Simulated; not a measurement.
# Cl8Cu2Rb4, PBE: a self-consistent calculation at fixed positions

Program: an electronic-structure code (development build), plane waves with its own PAW datasets. The cell is strained, with displaced atoms. It was generated, and needn't be a real material.

## Input

Lengths are in Å, energies in eV and positions fractional. Keys for the starting density, mixing and convergence are left out.

```yaml
crystal:
  lattice:
    - [-0.038344, 7.238177, -0.090391]
    - [7.903123, -3.660469, 0.042819]
    - [0.002199, 0.090266, -7.254293]
  atoms:
    - { symbol: Cl, position: [0.142885, 0.298417, 0.997347] }
    - { symbol: Cl, position: [0.346272, 0.694452, 0.497566] }
    - { symbol: Cl, position: [0.845273, 0.699438, 0.000127] }
    - { symbol: Cl, position: [0.650573, 0.298853, 0.499478] }
    - { symbol: Cl, position: [0.242764, 0.001158, 0.771355] }
    - { symbol: Cl, position: [0.262155, 0.00177, 0.270441] }
    - { symbol: Cl, position: [0.76559, 0.999334, 0.236332] }
    - { symbol: Cl, position: [0.732859, 0.001788, 0.740495] }
    - { symbol: Cu, position: [0.005025, 0.998943, 0.001295] }
    - { symbol: Cu, position: [0.500307, 0.002052, 0.496866] }
    - { symbol: Rb, position: [0.358131, 0.71649, 0.992272] }
    - { symbol: Rb, position: [0.135067, 0.285509, 0.498262] }
    - { symbol: Rb, position: [0.642524, 0.282981, 0.99261] }
    - { symbol: Rb, position: [0.858506, 0.715623, 0.506381] }
kpoints:
  mp_grid: { grid: [3, 3, 3], shift: [0.0, 0.0, 0.0] }
magnetization:
  spin_polarized: false
scf:
  occupations: { method: fermi_dirac }
  lower_state_search: "off"
hamiltonian:
  pseudopotentials: { kind: paw }
  xc: pbe
basis:
  ecutwfc: 420
```

## Result

- Free energy: -34974.5876 eV per cell, -2498.1848 eV per atom (its zero depends on the PAW datasets)
- Energy extrapolated to zero smearing: -34974.4687 eV per cell
- Valence electrons: 130
- k-points at the start of the run: 14
- Spin: not polarised

Electrons near each atom are the smooth valence density's integral over a sphere (radii in Å: Cl 1.28, Cu 1.40, Rb 1.40). The spheres may overlap, only waves up to 11 Å⁻¹ are summed, and the values aren't ionic charges.

| Atom | Electrons |
|---|---|
| Cl 1 | 6.20 |
| Cl 2 | 6.20 |
| Cl 3 | 6.20 |
| Cl 4 | 6.21 |
| Cl 5 | 6.21 |
| Cl 6 | 6.21 |
| Cl 7 | 6.20 |
| Cl 8 | 6.20 |
| Cu 9 | 18.32 |
| Cu 10 | 18.25 |
| Rb 11 | 7.46 |
| Rb 12 | 7.46 |
| Rb 13 | 7.46 |
| Rb 14 | 7.45 |

Long-wave Fourier components of the smooth valence density, as its integral over the cell times exp(-iG·r), in electrons:

| h k l | d, Å | Re | Im |
|---|---|---|---|
| 0 1 0 | 7.884 | 47.2 | -0.38 |
| 0 0 1 | 7.253 | 0.18 | 0.43 |
| 1 -1 0 | 6.603 | -0.65 | -0.36 |
| 1 0 0 | 6.551 | 0.21 | -0.15 |
| 0 1 1 | 5.340 | 0.40 | -0.24 |
| 0 1 -1 | 5.335 | 0.64 | 1.00 |
| 1 -1 1 | 4.938 | 31.1 | -0.93 |
| 1 0 1 | 4.918 | 30.2 | -0.70 |
| 1 -1 -1 | 4.829 | 30.6 | 0.14 |
| 1 0 -1 | 4.807 | 30.5 | 0.13 |
| 1 -2 0 | 4.274 | -0.29 | -2.07 |
| 1 1 0 | 4.231 | -0.06 | -0.47 |
| 0 2 0 | 3.942 | 15.2 | -0.83 |
| 1 -2 1 | 3.705 | 32.9 | -0.17 |

This state isn't known to be the ground state.
